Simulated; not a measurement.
# Te2Pd, a composed functional: a self-consistent calculation at fixed positions

Program: an electronic-structure code (development build), plane waves with its own PAW datasets. The cell is a crystal's, with a point defect. It was generated, and needn't be a real material.

## Input

Lengths are in Å, energies in eV and positions fractional. Keys for the starting density, mixing and convergence are left out.

```yaml
crystal:
  lattice:
    - [4.047416, 0.014107, -0.008107]
    - [-2.011491, 3.498595, -0.010511]
    - [-0.010301, -0.021369, 5.09833]
  atoms:
    - { symbol: Te, position: [0.005233, 0.917246, 0.029108] }
    - { symbol: Pd, position: [0.255775, 0.615374, 0.244167] }
    - { symbol: Te, position: [0.678979, 0.34055, 0.732644] }
kpoints:
  mp_grid: { grid: [3, 3, 2], shift: [0, 0, 0] }
magnetization:
  spin_polarized: false
scf:
  occupations: { method: fermi_dirac }
hamiltonian:
  pseudopotentials: { kind: paw }
  xc:
    exchange: pbe
    correlation: pbe
    exx: { coeff: 0.22, omega: 0.118 }
basis:
  ecutwfc: 420
```

## Result

The hybrid ran on the mesh above. Its free energy and density were then corrected to a 5×5×4 mesh, by adding the change that a PBE run showed between the two meshes.

- Free energy: -20940.5641 eV per cell, -6980.1880 eV per atom (its zero depends on the PAW datasets)
- Valence electrons: 50
- k-points at the start of the run: 10
- Spin: not polarised

Electrons near each atom are the smooth valence density's integral over a sphere (radii in Å: Te 1.40, Pd 1.40). The spheres may overlap, only waves up to 11 Å⁻¹ are summed, and the values aren't ionic charges.

| Atom | Electrons |
|---|---|
| Te 1 | 14.53 |
| Pd 2 | 17.58 |
| Te 3 | 14.19 |

Long-wave Fourier components of the smooth valence density, as its integral over the cell times exp(-iG·r), in electrons:

| h k l | d, Å | Re | Im |
|---|---|---|---|
| 0 0 1 | 5.098 | 11.8 | -4.83 |
| 1 0 0 | 3.516 | 5.54 | -3.83 |
| 0 1 0 | 3.506 | -6.30 | 4.99 |
| 1 -1 0 | 3.495 | -4.94 | -4.42 |
| 1 0 -1 | 2.905 | 28.9 | 3.52 |
| 0 1 -1 | 2.900 | -8.09 | 3.38 |
| 1 0 1 | 2.884 | -10.2 | -6.78 |
| 1 -1 1 | 2.883 | 23.1 | -2.23 |
| 1 -1 -1 | 2.881 | -7.70 | -4.61 |
| 0 1 1 | 2.877 | 23.8 | 7.69 |
| 0 0 2 | 2.549 | -10.4 | -5.38 |
| 1 0 -2 | 2.071 | 8.33 | 3.72 |
| 0 1 -2 | 2.070 | 13.8 | 3.59 |
| 1 -1 2 | 2.060 | 11.4 | -4.67 |

This state isn't known to be the ground state.
